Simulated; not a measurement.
# Se2S2Br6Cu2Be8I4, LDA: a self-consistent calculation at fixed positions

Program: an electronic-structure code (development build), plane waves with its own PAW datasets. The cell is a stack of two films. It was generated, and needn't be a real material.

## Input

Lengths are in Å, energies in eV and positions fractional. Keys for the starting density, mixing and convergence are left out.

```yaml
crystal:
  lattice:
    - [7.940921, 0.09579, 0.178129]
    - [-0.049818, -4.172207, -0.021682]
    - [0.377479, 0.088347, 18.408146]
  atoms:
    - { symbol: Se, position: [0.758466, 0.694021, 0.219964] }
    - { symbol: Se, position: [0.744386, 0.140371, 0.078475] }
    - { symbol: S, position: [0.418209, 0.170324, 0.222168] }
    - { symbol: S, position: [0.076384, 0.726069, 0.072857] }
    - { symbol: Br, position: [0.909784, 0.156169, 0.21412] }
    - { symbol: Br, position: [0.607897, 0.686054, 0.07234] }
    - { symbol: Cu, position: [0.251645, 0.664368, 0.219303], spin: 1.0 }
    - { symbol: Cu, position: [0.254881, 0.200926, 0.075614], spin: -1.0 }
    - { symbol: Be, position: [0.620543, 0.564826, 0.430615] }
    - { symbol: Be, position: [0.276852, 0.588724, 0.764641] }
    - { symbol: Be, position: [0.457668, 0.080878, 0.599311] }
    - { symbol: Be, position: [0.099199, 0.083975, 0.929458] }
    - { symbol: Be, position: [0.904782, 0.576699, 0.596823] }
    - { symbol: Be, position: [0.577252, 0.59501, 0.930322] }
    - { symbol: Be, position: [0.096179, 0.087683, 0.426956] }
    - { symbol: Be, position: [0.747681, 0.070168, 0.766448] }
    - { symbol: I, position: [0.451724, 0.05081, 0.357403] }
    - { symbol: I, position: [0.090424, 0.073823, 0.684722] }
    - { symbol: I, position: [0.266672, 0.578765, 0.511261] }
    - { symbol: I, position: [0.928901, 0.58934, 0.853031] }
    - { symbol: Br, position: [0.937549, 0.582388, 0.352448] }
    - { symbol: Br, position: [0.604796, 0.585976, 0.680493] }
    - { symbol: Br, position: [0.764872, 0.098325, 0.516393] }
    - { symbol: Br, position: [0.421451, 0.088276, 0.848986] }
kpoints:
  mp_grid: { grid: [3, 4, 1], shift: [0.0, 0.5, 0.0] }
magnetization:
  spin_polarized: true
scf:
  occupations: { method: cold, width: 0.0921 }
hamiltonian:
  pseudopotentials: { kind: paw }
  xc: lda
basis:
  ecutwfc: 420
```

## Result

- Free energy: -71890.3864 eV per cell, -2995.4328 eV per atom (its zero depends on the PAW datasets)
- Energy extrapolated to zero smearing: -71890.3863 eV per cell
- Valence electrons: 208
- k-points at the start of the run: 6
- Spin: collinear, with every site's spin moment under 0.01 μB

Electrons near each atom are the smooth valence density's integral over a sphere (radii in Å: Se 1.40, S 1.32, Br 1.40, Cu 1.40, Be 1.31, I 1.40). The spheres may overlap, only waves up to 11 Å⁻¹ are summed, and the values aren't ionic charges.

| Atom | Electrons |
|---|---|
| Se 1 | 14.99 |
| Se 2 | 15.11 |
| S 3 | 5.16 |
| S 4 | 5.04 |
| Br 5 | 6.16 |
| Br 6 | 6.23 |
| Cu 7 | 18.11 |
| Cu 8 | 18.10 |
| Be 9 | 1.12 |
| Be 10 | 1.11 |
| Be 11 | 1.09 |
| Be 12 | 1.03 |
| Be 13 | 1.11 |
| Be 14 | 1.06 |
| Be 15 | 1.05 |
| Be 16 | 1.12 |
| I 17 | 15.03 |
| I 18 | 15.01 |
| I 19 | 15.01 |
| I 20 | 15.01 |
| Br 21 | 5.95 |
| Br 22 | 5.96 |
| Br 23 | 5.97 |
| Br 24 | 5.94 |

Long-wave Fourier components of the smooth valence density, as its integral over the cell times exp(-iG·r), in electrons:

| h k l | d, Å | Re | Im |
|---|---|---|---|
| 0 0 1 | 18.394 | 15.0 | -38.4 |
| 0 0 2 | 9.197 | -18.2 | -28.7 |
| 1 0 0 | 7.934 | 6.27 | -16.4 |
| 1 0 1 | 7.401 | 5.04 | 32.1 |
| 1 0 -1 | 7.175 | 11.8 | -8.25 |
| 1 0 2 | 6.139 | -15.6 | -11.2 |
| 0 0 3 | 6.131 | -18.3 | -9.65 |
| 1 0 -2 | 5.884 | -0.43 | 0.86 |
| 1 0 3 | 4.955 | -10.3 | 5.26 |
| 1 0 -3 | 4.754 | -4.91 | -5.31 |
| 0 0 4 | 4.599 | -1.15 | -13.5 |
| 0 1 0 | 4.171 | 3.56 | 4.16 |
| 0 1 -1 | 4.076 | -5.11 | -8.23 |
| 0 1 1 | 4.060 | 11.6 | -12.0 |

This state isn't known to be the ground state.
